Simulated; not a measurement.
# PrPt, a composed functional: a self-consistent calculation at fixed positions

Program: an electronic-structure code (development build), plane waves with its own PAW datasets. The cell is a known structure type with other elements put in, at an estimated volume. It was generated, and needn't be a real material.

## Input

Lengths are in Å, energies in eV and positions fractional. Keys for the starting density, mixing and convergence are left out.

```yaml
crystal:
  lattice:
    - [3.60591619, 0.0, 0.0]
    - [0.0, 3.60591619, 0.0]
    - [0.0, 0.0, 3.60591619]
  atoms:
    - { symbol: Pr, position: [0.5, 0.5, 0.5] }
    - { symbol: Pt, position: [0.0, 0.0, 0.0] }
kpoints:
  mp_grid: { grid: [5, 5, 5], shift: [0.0, 0.0, 0.0] }
magnetization:
  spin_polarized: false
scf:
  occupations: { method: fermi_dirac }
  lower_state_search: standard
hamiltonian:
  pseudopotentials: { kind: paw }
  xc: { exchange: r2scan, correlation: pbe }
basis:
  ecutwfc: 500
```

## Result

- Free energy: -19483.1853 eV per cell, -9741.5926 eV per atom (its zero depends on the PAW datasets)
- Energy extrapolated to zero smearing: -19483.0181 eV per cell
- Valence electrons: 31
- k-points at the start of the run: 63 (the crystal's symmetry wasn't imposed)
- Spin: not polarised

Electrons near each atom are the smooth valence density's integral over a sphere (radii in Å: Pr 1.40, Pt 1.40). The spheres may overlap, only waves up to 11 Å⁻¹ are summed, and the values aren't ionic charges.

| Atom | Electrons |
|---|---|
| Pr 1 | 10.42 |
| Pt 2 | 17.00 |

Long-wave Fourier components of the smooth valence density, as the integral over the cell of the density times exp(-iG·r), in electrons:

| h k l | d, Å | Re | Im |
|---|---|---|---|
| 0 0 1 | 3.606 | 5.70 | 0.00 |
| 0 1 0 | 3.606 | 5.70 | 0.00 |
| 1 0 0 | 3.606 | 5.70 | 0.00 |
| 0 1 1 | 2.550 | 13.4 | 0.00 |
| 0 1 -1 | 2.550 | 13.4 | 0.00 |
| 1 0 1 | 2.550 | 13.4 | 0.00 |
| 1 0 -1 | 2.550 | 13.4 | 0.00 |
| 1 1 0 | 2.550 | 13.4 | 0.00 |
| 1 -1 0 | 2.550 | 13.4 | 0.00 |
| 1 1 1 | 2.082 | 3.97 | 0.00 |
| 1 1 -1 | 2.082 | 3.99 | 0.00 |
| 1 -1 1 | 2.082 | 3.99 | 0.00 |
| 1 -1 -1 | 2.082 | 3.99 | 0.00 |
| 0 0 2 | 1.803 | 6.82 | 0.00 |

This state isn't known to be the ground state. Spin polarisation was switched off, and a magnetic state may lie much lower.
